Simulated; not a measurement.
# Fe4As4S4, PBE: a self-consistent calculation at fixed positions

Program: an electronic-structure code (development build), plane waves with its own PAW datasets. The cell is a slab in vacuum. It was generated, and needn't be a real material.

## Input

Lengths are in Å, energies in eV and positions fractional. Keys for the starting density, mixing and convergence are left out.

```yaml
crystal:
  lattice:
    - [8.390852, 0.0, 0.0]
    - [-2.773249, -6.072514, 0.0]
    - [0.0, 0.0, 11.705129]
  atoms:
    - { symbol: Fe, position: [0.896604, 0.399427, 0.089307] }
    - { symbol: Fe, position: [0.871281, 0.822353, 0.092635] }
    - { symbol: Fe, position: [0.348965, 0.800053, 0.080795] }
    - { symbol: Fe, position: [0.388683, 0.381919, 0.092685] }
    - { symbol: As, position: [0.703921, 0.010902, 0.161848] }
    - { symbol: As, position: [0.075993, 0.184139, 0.047129] }
    - { symbol: As, position: [0.021976, 0.412484, 0.277998] }
    - { symbol: As, position: [0.316821, 0.043299, 0.234851] }
    - { symbol: S, position: [0.654516, 0.505939, 0.149485] }
    - { symbol: S, position: [0.102393, 0.694421, 0.0323] }
    - { symbol: S, position: [0.014015, 0.903822, 0.26301] }
    - { symbol: S, position: [0.324431, 0.555938, 0.22717] }
kpoints:
  mp_grid: { grid: [3, 3, 1], shift: [0.5, 0.0, 0.0] }
magnetization:
  spin_polarized: false
scf:
  occupations: { method: fermi_dirac }
  lower_state_search: "off"
hamiltonian:
  pseudopotentials: { kind: paw }
  xc: pbe
basis:
  ecutwfc: 420
```

## Result

- Free energy: -40950.2795 eV per cell, -3412.5233 eV per atom (its zero depends on the PAW datasets)
- Energy extrapolated to zero smearing: -40950.0539 eV per cell
- Valence electrons: 148
- k-points at the start of the run: 5
- Spin: not polarised

Electrons near each atom are the smooth valence density's integral over a sphere (radii in Å: Fe 1.40, As 1.40, S 1.32). The spheres may overlap, only waves up to 11 Å⁻¹ are summed, and the values aren't ionic charges.

| Atom | Electrons |
|---|---|
| Fe 1 | 15.81 |
| Fe 2 | 15.89 |
| Fe 3 | 15.87 |
| Fe 4 | 15.85 |
| As 5 | 13.83 |
| As 6 | 13.93 |
| As 7 | 13.74 |
| As 8 | 13.83 |
| S 9 | 5.39 |
| S 10 | 5.65 |
| S 11 | 5.21 |
| S 12 | 5.37 |

Long-wave Fourier components of the smooth valence density, as its integral over the cell times exp(-iG·r), in electrons:

| h k l | d, Å | Re | Im |
|---|---|---|---|
| 0 0 1 | 11.705 | 82.4 | -95.3 |
| 1 0 0 | 7.633 | 22.7 | -13.5 |
| 1 0 1 | 6.393 | 2.32 | -13.6 |
| 1 0 -1 | 6.393 | 17.1 | 7.53 |
| 1 -1 0 | 6.160 | -3.38 | 10.4 |
| 0 1 0 | 6.072 | 1.50 | -5.95 |
| 0 0 2 | 5.853 | -1.50 | -76.3 |
| 1 -1 1 | 5.451 | 11.1 | 13.3 |
| 1 -1 -1 | 5.451 | 0.32 | 1.28 |
| 0 1 1 | 5.390 | -5.00 | -2.54 |
| 0 1 -1 | 5.390 | 5.58 | 3.95 |
| 1 0 2 | 4.644 | 12.1 | 3.56 |
| 1 0 -2 | 4.644 | -0.23 | -0.84 |
| 1 -1 2 | 4.243 | 16.7 | -2.14 |

This state isn't known to be the ground state.
